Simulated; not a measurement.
# Ga2Mn6C, PBEsol: a self-consistent calculation at fixed positions

Program: an electronic-structure code (development build), plane waves with its own PAW datasets. The cell is a crystal's, with a point defect. It was generated, and needn't be a real material.

## Input

Lengths are in Å, energies in eV and positions fractional. Keys for the starting density, mixing and convergence are left out.

```yaml
crystal:
  lattice:
    - [3.749367, 0.042113, -3.838416]
    - [0.036761, 4.024282, -0.005352]
    - [3.917969, 0.03141, 4.007019]
  atoms:
    - { symbol: Ga, position: [0.988089, 0.009291, 0.033898] }
    - { symbol: Ga, position: [0.513265, 0.008915, 0.484957] }
    - { symbol: Mn, position: [0.24173, 0.510574, 0.746465] }
    - { symbol: Mn, position: [0.765574, 0.519699, 0.264308] }
    - { symbol: Mn, position: [0.003744, 0.015289, 0.531617] }
    - { symbol: Mn, position: [0.485625, 0.004915, 0.030593] }
    - { symbol: Mn, position: [0.222969, 0.497247, 0.251048] }
    - { symbol: Mn, position: [0.774808, 0.524891, 0.772732] }
    - { symbol: C, position: [0.486716, 0.524177, 0.022025] }
kpoints:
  mp_grid: { grid: [4, 5, 3], shift: [0.0, 0.0, 0.5] }
magnetization:
  spin_polarized: false
scf:
  occupations: { method: cold, width: 0.0919 }
  lower_state_search: "off"
hamiltonian:
  pseudopotentials: { kind: paw }
  xc: pbesol
total_charge: -2
basis:
  ecutwfc: 420
```

## Result

- Free energy: -30914.0573 eV per cell, -3434.8953 eV per atom (its zero depends on the PAW datasets)
- Energy extrapolated to zero smearing: -30914.0505 eV per cell
- Valence electrons: 122
- k-points at the start of the run: 31
- Spin: not polarised

Electrons near each atom are the smooth valence density's integral over a sphere (radii in Å: Ga 1.40, Mn 1.40, C 1.06). The spheres may overlap, only waves up to 11 Å⁻¹ are summed, and the values aren't ionic charges.

| Atom | Electrons |
|---|---|
| Ga 1 | 12.35 |
| Ga 2 | 12.25 |
| Mn 3 | 14.77 |
| Mn 4 | 14.90 |
| Mn 5 | 14.62 |
| Mn 6 | 15.09 |
| Mn 7 | 14.96 |
| Mn 8 | 14.70 |
| C 9 | 4.12 |

Long-wave Fourier components of the smooth valence density, as its integral over the cell times exp(-iG·r), in electrons:

| h k l | d, Å | Re | Im |
|---|---|---|---|
| 0 0 1 | 5.602 | 3.47 | -4.01 |
| 1 0 0 | 5.364 | 3.02 | 0.00 |
| 0 1 0 | 4.024 | -6.12 | 1.71 |
| 1 0 -1 | 3.920 | -6.30 | -3.31 |
| 1 0 1 | 3.830 | -5.50 | 2.92 |
| 0 1 1 | 3.286 | -4.08 | -1.17 |
| 0 1 -1 | 3.251 | -1.58 | 3.54 |
| 1 1 0 | 3.243 | -5.18 | -0.06 |
| 1 -1 0 | 3.195 | -0.32 | 1.38 |
| 1 1 -1 | 2.812 | -0.19 | -5.13 |
| 1 -1 -1 | 2.803 | -0.08 | -3.95 |
| 0 0 2 | 2.801 | -2.27 | -5.96 |
| 1 1 1 | 2.801 | -0.65 | 2.29 |
| 1 -1 1 | 2.749 | -0.33 | 1.33 |

This state isn't known to be the ground state.
